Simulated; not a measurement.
# Pd6Sm3Al9, PBE: a self-consistent calculation at fixed positions

Program: an electronic-structure code (development build), plane waves with its own PAW datasets. The cell is a slab in vacuum. It was generated, and needn't be a real material.

## Input

Lengths are in Å, energies in eV and positions fractional. Keys for the starting density, mixing and convergence are left out.

```yaml
crystal:
  lattice:
    - [4.333305, 0.0, 0.0]
    - [-0.132263, 5.309151, 0.0]
    - [0.0, 0.0, 23.639437]
  atoms:
    - { symbol: Pd, position: [0.027849, 0.560497, 0.038039] }
    - { symbol: Pd, position: [0.080491, 0.090553, 0.229586] }
    - { symbol: Pd, position: [0.155618, 0.554743, 0.429283] }
    - { symbol: Pd, position: [0.065684, 0.048692, 0.101337] }
    - { symbol: Pd, position: [0.117511, 0.526329, 0.293539] }
    - { symbol: Pd, position: [0.193381, 0.027618, 0.496539] }
    - { symbol: Sm, position: [0.038686, 0.561779, 0.165745] }
    - { symbol: Sm, position: [0.135992, 0.044921, 0.362557] }
    - { symbol: Sm, position: [0.180057, 0.482893, 0.561413] }
    - { symbol: Al, position: [0.526984, 0.313388, 0.068919] }
    - { symbol: Al, position: [0.560565, 0.788223, 0.266934] }
    - { symbol: Al, position: [0.711266, 0.277772, 0.464415] }
    - { symbol: Al, position: [0.519056, 0.834295, 0.070007] }
    - { symbol: Al, position: [0.592549, 0.296604, 0.265684] }
    - { symbol: Al, position: [0.675404, 0.776124, 0.461749] }
    - { symbol: Al, position: [0.548306, 0.065493, 0.167219] }
    - { symbol: Al, position: [0.593188, 0.566697, 0.360469] }
    - { symbol: Al, position: [0.734, 0.014179, 0.570003] }
kpoints:
  mp_grid: { grid: [4, 4, 1], shift: [0.5, 0.0, 0.0] }
magnetization:
  spin_polarized: false
scf:
  occupations: { method: fermi_dirac }
  lower_state_search: "off"
hamiltonian:
  pseudopotentials: { kind: paw }
  xc: pbe
basis:
  ecutwfc: 420
```

## Result

- Free energy: -71404.2821 eV per cell, -3966.9046 eV per atom (its zero depends on the PAW datasets)
- Energy extrapolated to zero smearing: -71403.0060 eV per cell
- Valence electrons: 183
- k-points at the start of the run: 8
- Spin: not polarised

Electrons near each atom are the smooth valence density's integral over a sphere (radii in Å: Pd 1.40, Sm 1.40, Al 1.40). The spheres may overlap, only waves up to 11 Å⁻¹ are summed, and the values aren't ionic charges.

| Atom | Electrons |
|---|---|
| Pd 1 | 17.22 |
| Pd 2 | 17.48 |
| Pd 3 | 17.46 |
| Pd 4 | 17.46 |
| Pd 5 | 17.53 |
| Pd 6 | 17.42 |
| Sm 7 | 13.70 |
| Sm 8 | 13.68 |
| Sm 9 | 13.66 |
| Al 10 | 2.18 |
| Al 11 | 2.32 |
| Al 12 | 2.22 |
| Al 13 | 2.25 |
| Al 14 | 2.43 |
| Al 15 | 2.29 |
| Al 16 | 2.33 |
| Al 17 | 2.30 |
| Al 18 | 1.90 |

Long-wave Fourier components of the smooth valence density, as its integral over the cell times exp(-iG·r), in electrons:

| h k l | d, Å | Re | Im |
|---|---|---|---|
| 0 0 1 | 23.639 | -25.8 | -90.8 |
| 0 0 2 | 11.820 | 21.3 | -16.9 |
| 0 0 3 | 7.880 | -17.5 | -13.9 |
| 0 0 4 | 5.910 | 13.0 | -20.6 |
| 0 1 0 | 5.309 | -11.2 | -2.51 |
| 0 1 1 | 5.180 | -3.21 | 2.38 |
| 0 1 -1 | 5.180 | 2.85 | 3.99 |
| 0 1 2 | 4.843 | -10.2 | 4.18 |
| 0 1 -2 | 4.843 | -2.17 | 10.4 |
| 0 0 5 | 4.728 | -9.01 | -12.8 |
| 0 1 3 | 4.403 | -9.14 | 1.59 |
| 0 1 -3 | 4.403 | -28.4 | 10.6 |
| 1 0 0 | 4.332 | 78.9 | -65.6 |
| 1 0 1 | 4.261 | -22.4 | -16.5 |

This state isn't known to be the ground state.
